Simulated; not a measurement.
# Al16N15, r2SCAN: a self-consistent calculation at fixed positions

Program: an electronic-structure code (development build), plane waves with its own PAW datasets. The cell is a crystal's, with a point defect. It was generated, and needn't be a real material.

## Input

Lengths are in Å, energies in eV and positions fractional. Keys for the starting density, mixing and convergence are left out.

```yaml
crystal:
  lattice:
    - [-4.35673178, 4.35673178, 4.35673178]
    - [4.35673178, -4.35673178, 4.35673178]
    - [4.35673178, 4.35673178, -4.35673178]
  atoms:
    - { symbol: Al, position: [0.0, 0.0, 6.1748e-05], spin: 0.25 }
    - { symbol: Al, position: [0.0, 0.250061748, 0.75], spin: 0.25 }
    - { symbol: Al, position: [0.0, 0.5, 0.5] }
    - { symbol: Al, position: [0.0, 0.75, 0.25] }
    - { symbol: Al, position: [0.250061748, 0.0, 0.75], spin: 0.25 }
    - { symbol: Al, position: [0.25, 0.25, 0.5] }
    - { symbol: Al, position: [0.25, 0.5, 0.25] }
    - { symbol: Al, position: [0.25, 0.75, 0.0] }
    - { symbol: Al, position: [0.5, 0.0, 0.5] }
    - { symbol: Al, position: [0.5, 0.25, 0.25] }
    - { symbol: Al, position: [0.5, 0.5, 0.0] }
    - { symbol: Al, position: [0.5, 0.75, 0.75] }
    - { symbol: Al, position: [0.75, 0.0, 0.25] }
    - { symbol: Al, position: [0.75, 0.25, 0.0] }
    - { symbol: Al, position: [0.75, 0.5, 0.75] }
    - { symbol: Al, position: [0.749938252, 0.749938252, 0.499938252], spin: 0.25 }
    - { symbol: "N", position: [0.25, 0.25, 0.25] }
    - { symbol: "N", position: [0.25, 0.5, 0.0] }
    - { symbol: "N", position: [0.25, 0.75, 0.75] }
    - { symbol: "N", position: [0.25, 0.0, 0.5] }
    - { symbol: "N", position: [0.5, 0.25, 0.0] }
    - { symbol: "N", position: [0.5, 0.5, 0.75] }
    - { symbol: "N", position: [0.5, 0.75, 0.5] }
    - { symbol: "N", position: [0.5, 0.0, 0.25] }
    - { symbol: "N", position: [0.75, 0.25, 0.75] }
    - { symbol: "N", position: [0.75, 0.5, 0.5] }
    - { symbol: "N", position: [0.75, 0.75, 0.25] }
    - { symbol: "N", position: [0.75, 0.0, 0.0] }
    - { symbol: "N", position: [0.0, 0.25, 0.5] }
    - { symbol: "N", position: [0.0, 0.5, 0.25] }
    - { symbol: "N", position: [0.0, 0.75, 0.0] }
kpoints:
  mp_grid: { grid: [3, 3, 3], shift: [0.0, 0.0, 0.0] }
magnetization:
  spin_polarized: true
scf:
  occupations: { method: fermi_dirac }
hamiltonian:
  pseudopotentials: { kind: paw }
  xc: r2scan
basis:
  ecutwfc: 500
total_charge: 2
```

## Result

- Free energy: -14481.0762 eV per cell, -467.1315 eV per atom (its zero depends on the PAW datasets)
- Energy extrapolated to zero smearing: -14480.9985 eV per cell
- Valence electrons: 121
- k-points at the start of the run: 4
- Spin: collinear
- Total spin moment of the cell: about 0.7 μB

Electrons near each atom are the smooth valence density's integral over a sphere (radii in Å: Al 1.40, N 1.02). The spheres may overlap, only waves up to 11 Å⁻¹ are summed, and the values aren't ionic charges. The spin moments are the program's own, from other spheres that don't overlap.

| Atom | Electrons | Spin moment, μB |
|---|---|---|
| Al 1 | 2.98 | 0.01 |
| Al 2 | 2.98 | 0.01 |
| Al 3 | 3.43 | 0.00 |
| Al 4 | 3.43 | 0.00 |
| Al 5 | 2.98 | 0.01 |
| Al 6 | 3.43 | 0.00 |
| Al 7 | 3.43 | 0.00 |
| Al 8 | 3.43 | 0.00 |
| Al 9 | 3.43 | 0.00 |
| Al 10 | 3.43 | 0.00 |
| Al 11 | 3.43 | 0.00 |
| Al 12 | 3.43 | 0.00 |
| Al 13 | 3.43 | 0.00 |
| Al 14 | 3.43 | 0.00 |
| Al 15 | 3.43 | 0.00 |
| Al 16 | 2.98 | 0.01 |
| N 17 | 5.18 | 0.02 |
| N 18 | 5.18 | 0.02 |
| N 19 | 5.18 | 0.02 |
| N 20 | 5.18 | 0.02 |
| N 21 | 5.18 | 0.02 |
| N 22 | 5.18 | 0.02 |
| N 23 | 5.18 | 0.02 |
| N 24 | 5.18 | 0.02 |
| N 25 | 5.18 | 0.02 |
| N 26 | 5.18 | 0.02 |
| N 27 | 5.18 | 0.02 |
| N 28 | 5.18 | 0.02 |
| N 29 | 5.18 | 0.02 |
| N 30 | 5.18 | 0.02 |
| N 31 | 5.18 | 0.02 |

Long-wave Fourier components of the smooth valence density, as its integral over the cell times exp(-iG·r), in electrons:

| h k l | d, Å | Re | Im |
|---|---|---|---|
| 0 1 -1 | 6.161 | 0.00 | 4.82 |
| 1 0 0 | 6.161 | -4.82 | 0.00 |
| 0 0 1 | 6.161 | 0.00 | -4.82 |
| 0 1 0 | 6.161 | -4.82 | 0.00 |
| 1 0 -1 | 6.161 | 0.00 | 4.82 |
| 1 -1 0 | 6.161 | -4.82 | 0.00 |
| 1 1 -1 | 4.357 | 0.00 | 4.44 |
| 1 -1 1 | 4.357 | 0.00 | -4.44 |
| 1 -1 -1 | 4.357 | 0.00 | 4.44 |
| 0 1 -2 | 3.557 | 4.13 | -0.03 |
| 0 2 -1 | 3.557 | -0.03 | 4.13 |
| 1 0 1 | 3.557 | -0.03 | -4.13 |
| 1 1 0 | 3.557 | -4.13 | 0.03 |
| 0 1 1 | 3.557 | -0.03 | -4.13 |

This state isn't known to be the ground state.
